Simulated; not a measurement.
# Fe4As4S4, PBE: a self-consistent calculation at fixed positions

Program: an electronic-structure code (development build), plane waves with its own PAW datasets. The cell matches entry 2104752 of the Crystallography Open Database, at 1.023 times its volume per atom.

## Input

Lengths are in Å, energies in eV and positions fractional. Keys for the starting density, mixing and convergence are left out.

```yaml
crystal:
  lattice:
    - [5.78621589, 0.0, 0.0]
    - [0.0, 5.71211708, 0.0]
    - [-2.20197907, 0.0, 5.39848414]
  atoms:
    - { symbol: Fe, position: [0.272, 0.0, 0.289] }
    - { symbol: Fe, position: [0.728, 0.0, 0.711] }
    - { symbol: Fe, position: [0.275, 0.502, 0.787] }
    - { symbol: Fe, position: [0.725, 0.498, 0.213] }
    - { symbol: As, position: [0.154, 0.371, 0.363] }
    - { symbol: As, position: [0.846, 0.629, 0.637] }
    - { symbol: As, position: [0.155, 0.129, 0.863] }
    - { symbol: As, position: [0.845, 0.871, 0.137] }
    - { symbol: S, position: [0.346, 0.63, 0.175] }
    - { symbol: S, position: [0.654, 0.37, 0.825] }
    - { symbol: S, position: [0.343, 0.869, 0.675] }
    - { symbol: S, position: [0.657, 0.131, 0.325] }
kpoints:
  mp_grid: { grid: [4, 3, 4], shift: [0.0, 0.5, 0.0] }
magnetization:
  spin_polarized: false
scf:
  occupations: { method: fermi_dirac }
hamiltonian:
  pseudopotentials: { kind: paw }
  xc: pbe
basis:
  ecutwfc: 420
```

## Result

- Free energy: -40959.7839 eV per cell, -3413.3153 eV per atom (its zero depends on the PAW datasets)
- Energy extrapolated to zero smearing: -40959.7485 eV per cell
- Valence electrons: 148
- k-points at the start of the run: 26
- Spin: not polarised

Electrons near each atom are the smooth valence density's integral over a sphere (radii in Å: Fe 1.40, As 1.40, S 1.32). The spheres may overlap, only waves up to 11 Å⁻¹ are summed, and the values aren't ionic charges.

| Atom | Electrons |
|---|---|
| Fe 1 | 16.30 |
| Fe 2 | 16.30 |
| Fe 3 | 16.33 |
| Fe 4 | 16.33 |
| As 5 | 14.23 |
| As 6 | 14.23 |
| As 7 | 14.23 |
| As 8 | 14.23 |
| S 9 | 5.52 |
| S 10 | 5.52 |
| S 11 | 5.53 |
| S 12 | 5.53 |

Long-wave Fourier components of the smooth valence density, as its integral over the cell times exp(-iG·r), in electrons:

| h k l | d, Å | Re | Im |
|---|---|---|---|
| 0 1 0 | 5.712 | -0.04 | 0.00 |
| 0 0 1 | 5.399 | -0.35 | 0.00 |
| 1 0 0 | 5.358 | 10.7 | 0.00 |
| 1 0 -1 | 4.821 | -0.37 | 0.00 |
| 0 1 1 | 3.924 | 3.71 | 0.00 |
| 0 1 -1 | 3.924 | 4.41 | 0.00 |
| 1 1 0 | 3.908 | -18.1 | 0.00 |
| 1 -1 0 | 3.908 | 19.2 | 0.00 |
| 1 1 -1 | 3.684 | 38.3 | 0.00 |
| 1 -1 -1 | 3.684 | 38.1 | 0.00 |
| 1 0 1 | 3.240 | -0.06 | 0.00 |
| 1 0 -2 | 2.889 | -40.1 | 0.00 |
| 2 0 -1 | 2.870 | 1.07 | 0.00 |
| 0 2 0 | 2.856 | 41.9 | 0.00 |

This state isn't known to be the ground state.
